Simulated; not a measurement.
# O8CdMo2, a composed functional: a self-consistent calculation at fixed positions

Program: an electronic-structure code (development build), plane waves with its own PAW datasets. The cell is a crystal's, with a point defect. It was generated, and needn't be a real material.

## Input

Lengths are in Å, energies in eV and positions fractional. Keys for the starting density, mixing and convergence are left out.

```yaml
crystal:
  lattice:
    - [0.039681, 5.009074, -0.170766]
    - [5.473008, 0.039681, 0.149044]
    - [2.595049, 2.709181, -5.643556]
  atoms:
    - { symbol: O, position: [0.24823, 0.351926, 0.804621] }
    - { symbol: O, position: [0.101088, 0.201033, 0.301203] }
    - { symbol: O, position: [0.959717, 0.845014, 0.817716] }
    - { symbol: O, position: [0.576231, 0.475335, 0.339923] }
    - { symbol: O, position: [0.51238, 0.917922, 0.686502] }
    - { symbol: O, position: [0.646193, 0.034842, 0.197649] }
    - { symbol: O, position: [0.79063, 0.404029, 0.706224] }
    - { symbol: O, position: [0.12514, 0.755315, 0.194171] }
    - { symbol: Cd, position: [0.515714, 0.507666, 0.991229] }
    - { symbol: Mo, position: [0.010411, 0.003343, 0.992813] }
    - { symbol: Mo, position: [0.770205, 0.254594, 0.48648] }
kpoints:
  mp_grid: { grid: [4, 4, 3], shift: [0.5, 0.5, 0.5] }
magnetization:
  spin_polarized: false
scf:
  occupations: { method: fermi_dirac }
  lower_state_search: "off"
hamiltonian:
  pseudopotentials: { kind: paw }
  xc: { exchange: r2scan, correlation: pbesol }
total_charge: -1
basis:
  ecutwfc: 500
```

## Result

- Free energy: -22774.5762 eV per cell, -2070.4160 eV per atom (its zero depends on the PAW datasets)
- Energy extrapolated to zero smearing: -22774.5054 eV per cell
- Valence electrons: 97
- k-points at the start of the run: 24
- Spin: not polarised

Electrons near each atom are the smooth valence density's integral over a sphere (radii in Å: O 0.95, Cd 1.40, Mo 1.40). The spheres may overlap, only waves up to 11 Å⁻¹ are summed, and the values aren't ionic charges.

| Atom | Electrons |
|---|---|
| O 1 | 5.60 |
| O 2 | 5.85 |
| O 3 | 5.70 |
| O 4 | 5.68 |
| O 5 | 5.63 |
| O 6 | 5.69 |
| O 7 | 5.62 |
| O 8 | 5.69 |
| Cd 9 | 18.56 |
| Mo 10 | 13.76 |
| Mo 11 | 13.74 |

Long-wave Fourier components of the smooth valence density, as its integral over the cell times exp(-iG·r), in electrons:

| h k l | d, Å | Re | Im |
|---|---|---|---|
| 0 0 1 | 5.617 | 16.8 | 0.83 |
| 0 1 0 | 5.028 | -4.63 | -11.9 |
| 0 1 1 | 4.809 | -4.20 | 11.8 |
| 1 0 1 | 4.687 | -3.24 | -12.2 |
| 1 0 0 | 4.458 | -3.57 | 12.2 |
| 1 1 1 | 3.723 | 15.3 | 0.17 |
| 1 -1 0 | 3.657 | 15.6 | -1.50 |
| 1 -1 1 | 3.195 | 30.0 | -0.74 |
| 0 1 -1 | 3.174 | -0.95 | 14.0 |
| 1 1 2 | 3.120 | 30.9 | 1.22 |
| 1 0 2 | 3.099 | -4.13 | 11.5 |
| 1 1 0 | 3.087 | 28.3 | -1.52 |
| 0 1 2 | 3.011 | -1.57 | -12.3 |
| 1 -1 -1 | 2.949 | 26.9 | -2.83 |

This state isn't known to be the ground state.
